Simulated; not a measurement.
# AsMgH, PBE: a self-consistent calculation at fixed positions

Program: an electronic-structure code (development build), plane waves with its own PAW datasets. The cell is a known structure type with other elements put in, then strained and with its atoms displaced. It was generated, and needn't be a real material.

## Input

Lengths are in Å, energies in eV and positions fractional. Keys for the starting density, mixing and convergence are left out.

```yaml
crystal:
  lattice:
    - [0.00354, 2.921308, 2.909939]
    - [2.9447, 0.008506, 2.904974]
    - [2.952858, 2.924501, 0.000347]
  atoms:
    - { symbol: As, position: [0.99606, 0.024905, 0.972517] }
    - { symbol: Mg, position: [0.496258, 0.512871, 0.472467] }
    - { symbol: H, position: [0.228551, 0.238658, 0.277595] }
kpoints:
  mp_grid: { grid: [5, 5, 5], shift: [0.5, 0.5, 0.0] }
magnetization:
  spin_polarized: false
scf:
  occupations: { method: fermi_dirac }
  lower_state_search: "off"
hamiltonian:
  pseudopotentials: { kind: paw }
  xc: pbe
basis:
  ecutwfc: 420
```

## Result

- Free energy: -6795.1297 eV per cell, -2265.0432 eV per atom (its zero depends on the PAW datasets)
- Energy extrapolated to zero smearing: -6795.1189 eV per cell
- Valence electrons: 26
- k-points at the start of the run: 63
- Spin: not polarised

Electrons near each atom are the smooth valence density's integral over a sphere (radii in Å: As 1.40, Mg 1.40, H 0.66). The spheres may overlap, only waves up to 11 Å⁻¹ are summed, and the values aren't ionic charges.

| Atom | Electrons |
|---|---|
| As 1 | 13.91 |
| Mg 2 | 8.76 |
| H 3 | 0.48 |

Long-wave Fourier components of the smooth valence density, as its integral over the cell times exp(-iG·r), in electrons:

| h k l | d, Å | Re | Im |
|---|---|---|---|
| 1 1 1 | 3.381 | 3.45 | 0.27 |
| 0 0 1 | 3.381 | 3.31 | -0.08 |
| 1 0 0 | 3.376 | 3.52 | -0.59 |
| 0 1 0 | 3.368 | 3.35 | -1.78 |
| 0 1 1 | 2.947 | 16.2 | 0.88 |
| 1 0 1 | 2.919 | 15.8 | 3.32 |
| 1 1 0 | 2.907 | 16.0 | -1.82 |
| 1 1 2 | 2.078 | 13.3 | 3.17 |
| 1 0 -1 | 2.071 | 13.5 | -1.82 |
| 1 -1 0 | 2.070 | 13.4 | 1.95 |
| 1 2 1 | 2.068 | 13.5 | -0.59 |
| 2 1 1 | 2.062 | 13.5 | 1.36 |
| 0 1 -1 | 2.058 | 13.0 | -3.72 |
| 0 1 2 | 1.776 | 1.12 | 0.00 |

This state isn't known to be the ground state.
